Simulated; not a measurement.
# MgNa, a composed functional: a self-consistent calculation at fixed positions

Program: an electronic-structure code (development build), plane waves with its own PAW datasets. The system is an isolated atom, molecule or cluster in a periodic box.

## Input

Lengths are in Å, energies in eV and positions fractional. Keys for the starting density, mixing and convergence are left out.

```yaml
crystal:
  lattice:
    - [12.948892, 0.0, 0.0]
    - [0.0, 12.948892, 0.0]
    - [0.0, 0.0, 12.948892]
  atoms:
    - { symbol: Mg, position: [0.5, 0.5, 0.386144818], spin: 1.0 }
    - { symbol: Na, position: [0.5, 0.5, 0.613855182] }
kpoints:
  mp_grid: { grid: [1, 1, 1], shift: [0.0, 0.0, 0.0] }
magnetization:
  spin_polarized: true
scf:
  occupations: { method: gaussian, width: 0.0291 }
hamiltonian:
  pseudopotentials: { kind: paw }
  xc: { exchange: { rpbe: 0.34, b88: 0.66 }, correlation: lda }
basis:
  ecutwfc: 420
```

## Result

- Free energy: -3437.3598 eV per cell, -1718.6799 eV per atom (its zero depends on the PAW datasets)
- Energy extrapolated to zero smearing: -3437.3598 eV per cell
- Valence electrons: 19
- k-points at the start of the run: 1
- Spin: collinear
- Total spin moment of the cell: about 1.0 μB

Electrons near each atom are the smooth valence density's integral over a sphere (radii in Å: Mg 1.40, Na 1.40). The spheres may overlap, only waves up to 11 Å⁻¹ are summed, and the values aren't ionic charges. The spin moments are the program's own, from other spheres that don't overlap.

| Atom | Electrons | Spin moment, μB |
|---|---|---|
| Mg 1 | 8.75 | 0.09 |
| Na 2 | 8.23 | 0.14 |

Long-wave Fourier components of the smooth valence density, as its integral over the cell times exp(-iG·r), in electrons:

| h k l | d, Å | Re | Im |
|---|---|---|---|
| 0 0 1 | 12.949 | -13.9 | -0.68 |
| 0 1 0 | 12.949 | -18.5 | 0.00 |
| 1 0 0 | 12.949 | -18.5 | 0.00 |
| 0 1 1 | 9.156 | 13.6 | 0.65 |
| 0 1 -1 | 9.156 | 13.6 | -0.65 |
| 1 0 1 | 9.156 | 13.6 | 0.65 |
| 1 0 -1 | 9.156 | 13.6 | -0.65 |
| 1 1 0 | 9.156 | 18.0 | 0.00 |
| 1 -1 0 | 9.156 | 18.0 | 0.00 |
| 1 1 1 | 7.476 | -13.2 | -0.61 |
| 1 1 -1 | 7.476 | -13.2 | 0.61 |
| 1 -1 1 | 7.476 | -13.2 | -0.61 |
| 1 -1 -1 | 7.476 | -13.2 | 0.61 |
| 0 0 2 | 6.474 | 2.42 | 0.77 |

This state isn't known to be the ground state.
